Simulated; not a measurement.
# Rh4Fe4, r2SCAN with spin-orbit coupling: a self-consistent calculation at fixed positions

Program: an electronic-structure code (development build), plane waves with its own PAW datasets. The cell is strained, with displaced atoms. It was generated, and needn't be a real material.

## Input

Lengths are in Å, energies in eV and positions fractional. Keys for the starting density, mixing and convergence are left out.

```yaml
crystal:
  lattice:
    - [5.96596, -0.047895, -0.184422]
    - [-0.047895, 6.084419, -0.099058]
    - [-0.092211, -0.049529, 3.112004]
  atoms:
    - { symbol: Rh, position: [0.251256, 0.27134, 0.500045] }
    - { symbol: Rh, position: [0.245408, 0.75077, 0.503087] }
    - { symbol: Rh, position: [0.745775, 0.258795, 0.496397] }
    - { symbol: Rh, position: [0.765884, 0.749044, 0.538224] }
    - { symbol: Fe, position: [0.996828, 0.000201, 0.985632] }
    - { symbol: Fe, position: [0.999449, 0.496587, 0.007534] }
    - { symbol: Fe, position: [0.499437, 0.013786, 0.012361] }
    - { symbol: Fe, position: [0.494007, 0.500672, 0.007894] }
kpoints:
  mp_grid: { grid: [3, 3, 6], shift: [0.5, 0.0, 0.5] }
magnetization:
  noncollinear: true
  spin_orbit: true
scf:
  occupations: { method: fermi_dirac }
hamiltonian:
  pseudopotentials: { kind: paw_fr }
  xc: r2scan
basis:
  ecutwfc: 500
```

## Result

- Free energy: -43564.6675 eV per cell, -5445.5834 eV per atom (its zero depends on the PAW datasets)
- Energy extrapolated to zero smearing: -43564.2317 eV per cell
- Valence electrons: 132
- k-points at the start of the run: 27
- Spin: spinor wavefunctions, with every site's spin moment under 0.01 μB

Electrons near each atom are the smooth valence density's integral over a sphere (radii in Å: Rh 1.40, Fe 1.40). The spheres may overlap, only waves up to 11 Å⁻¹ are summed, and the values aren't ionic charges.

| Atom | Electrons |
|---|---|
| Rh 1 | 16.28 |
| Rh 2 | 16.22 |
| Rh 3 | 16.27 |
| Rh 4 | 16.23 |
| Fe 5 | 15.63 |
| Fe 6 | 15.75 |
| Fe 7 | 15.55 |
| Fe 8 | 15.68 |

Long-wave Fourier components of the smooth valence density, as the integral over the cell of the density times exp(-iG·r), in electrons:

| h k l | d, Å | Re | Im |
|---|---|---|---|
| 0 1 0 | 6.081 | -2.92 | -1.37 |
| 1 0 0 | 5.957 | 1.42 | -0.33 |
| 1 -1 0 | 4.293 | -0.09 | -1.40 |
| 1 1 0 | 4.219 | 0.23 | 4.54 |
| 0 0 1 | 3.106 | 2.85 | 1.61 |
| 0 2 0 | 3.041 | 3.09 | 2.44 |
| 2 0 0 | 2.979 | 3.21 | 2.59 |
| 1 0 -1 | 2.826 | 1.09 | -1.99 |
| 0 1 -1 | 2.804 | 4.72 | -2.17 |
| 0 1 1 | 2.730 | -1.06 | 0.23 |
| 1 -2 0 | 2.728 | -2.49 | -2.77 |
| 2 -1 0 | 2.693 | 3.54 | 0.65 |
| 1 2 0 | 2.689 | 0.94 | 1.88 |
| 1 0 1 | 2.688 | -2.81 | 2.19 |

A later search on this cell and these settings reached a lower state, so the state above isn't the ground state.
